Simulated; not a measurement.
# HgCe, r2SCAN: a self-consistent calculation at fixed positions

Program: an electronic-structure code (development build), plane waves with its own PAW datasets. The cell is a known structure type with other elements put in, then strained and with its atoms displaced. It was generated, and needn't be a real material.

## Input

Lengths are in Å, energies in eV and positions fractional. Keys for the starting density, mixing and convergence are left out.

```yaml
crystal:
  lattice:
    - [3.749964, 0.053365, 0.013137]
    - [0.053365, 3.871464, 0.023569]
    - [0.013137, 0.023569, 3.787634]
  atoms:
    - { symbol: Hg, position: [0.485513, 0.506046, 0.462956] }
    - { symbol: Ce, position: [0.029944, 0.984886, 0.964384] }
kpoints:
  mp_grid: { grid: [5, 5, 5], shift: [0.0, 0.5, 0.0] }
magnetization:
  spin_polarized: true
scf:
  occupations: { method: fermi_dirac }
hamiltonian:
  pseudopotentials: { kind: paw }
  xc: r2scan
basis:
  ecutwfc: 500
```

## Result

- Free energy: -20418.4918 eV per cell, -10209.2459 eV per atom (its zero depends on the PAW datasets)
- Energy extrapolated to zero smearing: -20418.4558 eV per cell
- Valence electrons: 32
- k-points at the start of the run: 63
- Spin: collinear
- Total spin moment of the cell: about 1.6 μB

Electrons near each atom are the smooth valence density's integral over a sphere (radii in Å: Hg 1.40, Ce 1.40). The spheres may overlap, only waves up to 11 Å⁻¹ are summed, and the values aren't ionic charges. The spin moments are the program's own, from other spheres that don't overlap.

| Atom | Electrons | Spin moment, μB |
|---|---|---|
| Hg 1 | 18.72 | 0.04 |
| Ce 2 | 9.33 | 1.20 |

Long-wave Fourier components of the smooth valence density, as its integral over the cell times exp(-iG·r), in electrons:

| h k l | d, Å | Re | Im |
|---|---|---|---|
| 0 1 0 | 3.870 | -8.47 | 1.19 |
| 0 0 1 | 3.787 | -8.21 | -2.01 |
| 1 0 0 | 3.749 | -8.50 | -2.52 |
| 1 1 0 | 2.731 | 15.3 | 0.25 |
| 0 1 1 | 2.724 | 14.8 | 3.40 |
| 0 1 -1 | 2.691 | 14.6 | -3.50 |
| 1 0 1 | 2.673 | 14.3 | 3.71 |
| 1 -1 0 | 2.656 | 14.5 | 0.43 |
| 1 0 -1 | 2.655 | 14.4 | -3.02 |
| 1 1 1 | 2.229 | -6.27 | -2.23 |
| 1 1 -1 | 2.201 | -6.52 | 0.87 |
| 1 -1 -1 | 2.178 | -6.73 | -0.18 |
| 1 -1 1 | 2.171 | -5.89 | -3.21 |
| 0 2 0 | 1.935 | 8.64 | -0.30 |

This state isn't known to be the ground state. An open f shell has many self-consistent states, and a run often ends in a higher one.
